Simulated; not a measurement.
# AuF3Co, PBE: a self-consistent calculation at fixed positions

Program: an electronic-structure code (development build), plane waves with its own PAW datasets. The cell is a crystal's, with a point defect. It was generated, and needn't be a real material.

## Input

Lengths are in Å, energies in eV and positions fractional. Keys for the starting density, mixing and convergence are left out.

```yaml
crystal:
  lattice:
    - [3.629959, -0.031032, -0.061427]
    - [-0.031032, 3.659741, -0.014188]
    - [-0.061427, -0.014188, 3.693787]
  atoms:
    - { symbol: Au, position: [0.972509, 0.986868, 0.98485] }
    - { symbol: F, position: [0.023056, 0.522115, 0.459468] }
    - { symbol: F, position: [0.568435, 0.014535, 0.493964] }
    - { symbol: F, position: [0.485883, 0.482258, 0.96735] }
    - { symbol: Co, position: [0.484846, 0.48839, 0.533499] }
kpoints:
  mp_grid: { grid: [5, 5, 5], shift: [0.5, 0.0, 0.0] }
magnetization:
  spin_polarized: false
scf:
  occupations: { method: fermi_dirac }
  lower_state_search: "off"
hamiltonian:
  pseudopotentials: { kind: paw }
  xc: pbe
basis:
  ecutwfc: 420
```

## Result

- Free energy: -20693.7281 eV per cell, -4138.7456 eV per atom (its zero depends on the PAW datasets)
- Energy extrapolated to zero smearing: -20693.6888 eV per cell
- Valence electrons: 57
- k-points at the start of the run: 63
- Spin: not polarised

Electrons near each atom are the smooth valence density's integral over a sphere (radii in Å: Au 1.40, F 0.96, Co 1.39). The spheres may overlap, only waves up to 11 Å⁻¹ are summed, and the values aren't ionic charges.

| Atom | Electrons |
|---|---|
| Au 1 | 17.75 |
| F 2 | 6.83 |
| F 3 | 6.80 |
| F 4 | 6.90 |
| Co 5 | 19.15 |

Long-wave Fourier components of the smooth valence density, as its integral over the cell times exp(-iG·r), in electrons:

| h k l | d, Å | Re | Im |
|---|---|---|---|
| 0 0 1 | 3.692 | -5.51 | 3.66 |
| 0 1 0 | 3.659 | -5.79 | -0.25 |
| 1 0 0 | 3.628 | -5.49 | 2.09 |
| 1 0 -1 | 2.632 | 16.4 | 4.63 |
| 0 1 -1 | 2.610 | 16.2 | 2.34 |
| 1 -1 0 | 2.599 | 17.1 | 2.75 |
| 0 1 1 | 2.588 | 16.8 | -0.49 |
| 1 1 0 | 2.554 | 16.9 | 9.26 |
| 1 0 1 | 2.545 | 16.0 | -2.47 |
| 1 -1 -1 | 2.144 | 10.3 | -6.06 |
| 1 1 -1 | 2.130 | 9.92 | -6.96 |
| 1 -1 1 | 2.107 | 10.0 | 3.92 |
| 1 1 1 | 2.072 | 8.81 | 2.64 |
| 0 0 2 | 1.846 | 24.4 | 1.03 |

This state isn't known to be the ground state.
